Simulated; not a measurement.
# InNHo3, r2SCAN: a self-consistent calculation at fixed positions

Program: an electronic-structure code (development build), plane waves with its own PAW datasets. The cell is strained, with displaced atoms. It was generated, and needn't be a real material.

## Input

Lengths are in Å, energies in eV and positions fractional. Keys for the starting density, mixing and convergence are left out.

```yaml
crystal:
  lattice:
    - [4.678, 0.090245, 0.011322]
    - [0.090245, 4.789109, 0.028373]
    - [0.011322, 0.028373, 4.745417]
  atoms:
    - { symbol: In, position: [0.002312, 0.999295, 0.995992] }
    - { symbol: "N", position: [0.49656, 0.496196, 0.506703] }
    - { symbol: Ho, position: [0.493584, 0.490356, 0.99694] }
    - { symbol: Ho, position: [0.997551, 0.505477, 0.499593] }
    - { symbol: Ho, position: [0.48907, 0.993805, 0.501492] }
kpoints:
  mp_grid: { grid: [4, 4, 4], shift: [0.0, 0.5, 0.5] }
magnetization:
  spin_polarized: false
scf:
  occupations: { method: fermi_dirac }
  lower_state_search: standard
hamiltonian:
  pseudopotentials: { kind: paw }
  xc: r2scan
basis:
  ecutwfc: 500
```

## Result

- Free energy: -39985.7292 eV per cell, -7997.1458 eV per atom (its zero depends on the PAW datasets)
- Energy extrapolated to zero smearing: -39985.2099 eV per cell
- Valence electrons: 81
- k-points at the start of the run: 32
- Spin: not polarised

Electrons near each atom are the smooth valence density's integral over a sphere (radii in Å: In 1.40, N 1.02, Ho 1.40). The spheres may overlap, only waves up to 11 Å⁻¹ are summed, and the values aren't ionic charges.

| Atom | Electrons |
|---|---|
| In 1 | 11.62 |
| N 2 | 4.95 |
| Ho 3 | 19.02 |
| Ho 4 | 19.04 |
| Ho 5 | 19.01 |

Long-wave Fourier components of the smooth valence density, as the integral over the cell of the density times exp(-iG·r), in electrons:

| h k l | d, Å | Re | Im |
|---|---|---|---|
| 0 1 0 | 4.786 | -11.2 | 0.16 |
| 0 0 1 | 4.745 | -11.2 | 0.90 |
| 1 0 0 | 4.675 | -11.1 | -1.84 |
| 1 1 0 | 3.410 | -2.32 | 0.27 |
| 0 1 1 | 3.390 | -2.30 | -1.88 |
| 0 1 -1 | 3.350 | -2.34 | -1.75 |
| 1 0 1 | 3.338 | -2.35 | -0.26 |
| 1 0 -1 | 3.323 | -2.41 | 0.55 |
| 1 -1 0 | 3.283 | -2.35 | -1.59 |
| 1 1 1 | 2.785 | 42.0 | 2.68 |
| 1 1 -1 | 2.754 | 41.7 | 1.71 |
| 1 -1 -1 | 2.706 | 41.2 | 0.15 |
| 1 -1 1 | 2.693 | 41.1 | 1.08 |
| 0 2 0 | 2.393 | 42.7 | 1.66 |

This state isn't known to be the ground state. Spin polarisation was switched off, and a magnetic state may lie much lower.
